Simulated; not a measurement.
# SnMn3, r2SCAN: a self-consistent calculation at fixed positions

Program: an electronic-structure code (development build), plane waves with its own PAW datasets. The system is an isolated atom, molecule or cluster in a periodic box.

## Input

Lengths are in Å, energies in eV and positions fractional. Keys for the starting density, mixing and convergence are left out.

```yaml
crystal:
  lattice:
    - [11.737688, 0.0, 0.0]
    - [0.0, 11.737688, 0.0]
    - [0.0, 0.0, 11.737688]
  atoms:
    - { symbol: Sn, position: [0.5, 0.5, 0.5] }
    - { symbol: Mn, position: [0.500022661, 0.369180352, 0.686721481], spin: 4.5 }
    - { symbol: Mn, position: [0.386718181, 0.565429449, 0.686721481], spin: 4.5 }
    - { symbol: Mn, position: [0.613327141, 0.565429449, 0.313278519], spin: 4.5 }
kpoints:
  mp_grid: { grid: [1, 1, 1], shift: [0.0, 0.0, 0.0] }
magnetization:
  spin_polarized: true
scf:
  occupations: { method: methfessel_paxton, width: 0.0371 }
hamiltonian:
  pseudopotentials: { kind: paw }
  xc: r2scan
basis:
  ecutwfc: 500
```

## Result

- Free energy: -17742.2384 eV per cell, -4435.5596 eV per atom (its zero depends on the PAW datasets)
- Energy extrapolated to zero smearing: -17742.2384 eV per cell
- Valence electrons: 59
- k-points at the start of the run: 1
- Spin: collinear
- Total spin moment of the cell: about 15.0 μB

Electrons near each atom are the smooth valence density's integral over a sphere (radii in Å: Sn 1.40, Mn 1.40). The spheres may overlap, only waves up to 11 Å⁻¹ are summed, and the values aren't ionic charges. The spin moments are the program's own, from other spheres that don't overlap.

| Atom | Electrons | Spin moment, μB |
|---|---|---|
| Sn 1 | 12.28 | -0.16 |
| Mn 2 | 13.78 | 4.37 |
| Mn 3 | 13.78 | 4.37 |
| Mn 4 | 13.64 | 4.60 |

Long-wave Fourier components of the smooth valence density, as its integral over the cell times exp(-iG·r), in electrons:

| h k l | d, Å | Re | Im |
|---|---|---|---|
| 0 0 1 | 11.738 | -30.5 | 13.5 |
| 0 1 0 | 11.738 | -50.0 | 0.89 |
| 1 0 0 | 11.738 | -50.0 | -0.09 |
| 0 1 1 | 8.300 | 36.1 | -9.31 |
| 0 1 -1 | 8.300 | 17.4 | 8.64 |
| 1 0 1 | 8.300 | 43.5 | -13.0 |
| 1 0 -1 | 8.300 | 10.0 | 13.1 |
| 1 1 0 | 8.300 | 42.0 | 1.88 |
| 1 -1 0 | 8.300 | 42.2 | -1.73 |
| 1 1 1 | 6.777 | -47.4 | 14.4 |
| 1 1 -1 | 6.777 | 0.59 | -15.8 |
| 1 -1 1 | 6.777 | -29.3 | 2.90 |
| 1 -1 -1 | 6.777 | -17.6 | -1.59 |
| 0 0 2 | 5.869 | -15.6 | -9.64 |

This state isn't known to be the ground state.
